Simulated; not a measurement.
# Sb2Be2Na2, a composed functional: a self-consistent calculation at fixed positions

Program: an electronic-structure code (development build), plane waves with its own PAW datasets. The cell is strained, with displaced atoms. It was generated, and needn't be a real material.

## Input

Lengths are in Å, energies in eV and positions fractional. Keys for the starting density, mixing and convergence are left out.

```yaml
crystal:
  lattice:
    - [4.19977, 0.065406, 0.009471]
    - [-2.043242, 3.566677, 0.008529]
    - [0.021301, 0.034448, 9.23883]
  atoms:
    - { symbol: Sb, position: [0.344787, 0.609168, 0.221973] }
    - { symbol: Sb, position: [0.685324, 0.321236, 0.740516] }
    - { symbol: Be, position: [0.320588, 0.666512, 0.771931] }
    - { symbol: Be, position: [0.558258, 0.299842, 0.253916] }
    - { symbol: Na, position: [0.080431, 0.998882, 0.015451] }
    - { symbol: Na, position: [0.042726, 0.027208, 0.50796] }
kpoints:
  mp_grid: { grid: [3, 3, 1], shift: [0, 0, 0] }
magnetization:
  spin_polarized: false
scf:
  occupations: { method: fermi_dirac }
hamiltonian:
  pseudopotentials: { kind: paw }
  xc: { preset: r2scan0, exx: 0.085 }
basis:
  ecutwfc: 500
```

## Result

The hybrid ran on the mesh above. Its free energy and density were then corrected to a 5×5×2 mesh, by adding the change that an r2SCAN run showed between the two meshes.

- Free energy: -16161.6251 eV per cell, -2693.6042 eV per atom (its zero depends on the PAW datasets)
- Valence electrons: 52
- k-points at the start of the run: 5
- Spin: not polarised

Electrons near each atom are the smooth valence density's integral over a sphere (radii in Å: Sb 1.40, Be 1.31, Na 1.40). The spheres may overlap, only waves up to 11 Å⁻¹ are summed, and the values aren't ionic charges.

| Atom | Electrons |
|---|---|
| Sb 1 | 13.48 |
| Sb 2 | 13.31 |
| Be 3 | 1.77 |
| Be 4 | 2.22 |
| Na 5 | 8.28 |
| Na 6 | 8.21 |

Long-wave Fourier components of the smooth valence density, as the integral over the cell of the density times exp(-iG·r), in electrons:

| h k l | d, Å | Re | Im |
|---|---|---|---|
| 0 0 1 | 9.239 | 1.81 | -0.22 |
| 0 0 2 | 4.619 | -10.0 | -7.38 |
| 1 0 0 | 3.677 | 2.04 | -4.86 |
| 0 1 0 | 3.598 | 1.01 | -4.02 |
| 1 -1 0 | 3.578 | 5.20 | -1.83 |
| 1 0 1 | 3.425 | -17.9 | -1.91 |
| 1 0 -1 | 3.407 | 15.1 | -5.23 |
| 0 1 1 | 3.361 | 12.7 | 5.73 |
| 0 1 -1 | 3.344 | -14.7 | 0.11 |
| 1 -1 1 | 3.337 | 14.6 | -6.70 |
| 1 -1 -1 | 3.336 | -16.0 | 5.65 |
| 0 0 3 | 3.079 | -3.40 | -1.95 |
| 1 0 2 | 2.887 | 18.3 | -5.42 |
| 1 0 -2 | 2.866 | 22.6 | -5.97 |

This state isn't known to be the ground state.
